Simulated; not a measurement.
# MnO6MoSr2, B3LYP: a self-consistent calculation at fixed positions

Program: an electronic-structure code (development build), plane waves with its own PAW datasets. The cell is a known structure type with other elements put in, at an estimated volume. It was generated, and needn't be a real material.

## Input

Lengths are in Å, energies in eV and positions fractional. Keys for the starting density, mixing and convergence are left out.

```yaml
crystal:
  lattice:
    - [0.0, 3.924866, 3.924866]
    - [3.924866, 0.0, 3.924866]
    - [3.924866, 3.924866, 0.0]
  atoms:
    - { symbol: Mn, position: [0.0, 0.0, 0.0] }
    - { symbol: O, position: [0.7357, 0.2643, 0.2643] }
    - { symbol: O, position: [0.2643, 0.7357, 0.2643] }
    - { symbol: O, position: [0.2643, 0.7357, 0.7357] }
    - { symbol: O, position: [0.7357, 0.2643, 0.7357] }
    - { symbol: O, position: [0.2643, 0.2643, 0.7357] }
    - { symbol: O, position: [0.7357, 0.7357, 0.2643] }
    - { symbol: Mo, position: [0.5, 0.5, 0.5] }
    - { symbol: Sr, position: [0.25, 0.25, 0.25] }
    - { symbol: Sr, position: [0.75, 0.75, 0.75] }
kpoints:
  mp_grid: { grid: [2, 2, 2], shift: [0, 0, 0] }
magnetization:
  spin_polarized: false
scf:
  occupations: { method: fermi_dirac }
hamiltonian:
  pseudopotentials: { kind: paw }
  xc: b3lyp
basis:
  ecutwfc: 420
```

## Result

The hybrid ran on the mesh above. Its free energy and density were then corrected to a 4×4×4 mesh, by adding the change that a BLYP run showed between the two meshes.

- Free energy: -19407.6796 eV per cell, -1940.7680 eV per atom (its zero depends on the PAW datasets)
- Valence electrons: 85
- k-points at the start of the run: 3
- Spin: not polarised

Electrons near each atom are the smooth valence density's integral over a sphere (radii in Å: Mn 1.40, O 0.95, Mo 1.40, Sr 1.40). The spheres may overlap, only waves up to 11 Å⁻¹ are summed, and the values aren't ionic charges.

| Atom | Electrons |
|---|---|
| Mn 1 | 14.73 |
| O 2 | 5.83 |
| O 3 | 5.83 |
| O 4 | 5.83 |
| O 5 | 5.83 |
| O 6 | 5.83 |
| O 7 | 5.83 |
| Mo 8 | 14.55 |
| Sr 9 | 8.01 |
| Sr 10 | 8.01 |

Long-wave Fourier components of the smooth valence density, as the integral over the cell of the density times exp(-iG·r), in electrons:

| h k l | d, Å | Re | Im |
|---|---|---|---|
| 0 1 0 | 4.532 | -0.64 | 0.00 |
| 1 0 0 | 4.532 | -0.64 | 0.00 |
| 0 0 1 | 4.532 | -0.64 | 0.00 |
| 1 1 1 | 4.532 | -0.64 | 0.00 |
| 1 1 0 | 3.925 | 19.6 | 0.00 |
| 0 1 1 | 3.925 | 19.6 | 0.00 |
| 1 0 1 | 3.925 | 19.6 | 0.00 |
| 1 -1 0 | 2.775 | 16.8 | 0.00 |
| 0 1 -1 | 2.775 | 16.8 | 0.00 |
| 1 0 -1 | 2.775 | 16.8 | 0.00 |
| 1 2 1 | 2.775 | 16.8 | 0.00 |
| 2 1 1 | 2.775 | 16.8 | 0.00 |
| 1 1 2 | 2.775 | 16.8 | 0.00 |
| 0 2 1 | 2.367 | 3.82 | 0.00 |

This state isn't known to be the ground state. Spin polarisation was switched off, and a magnetic state may lie much lower.
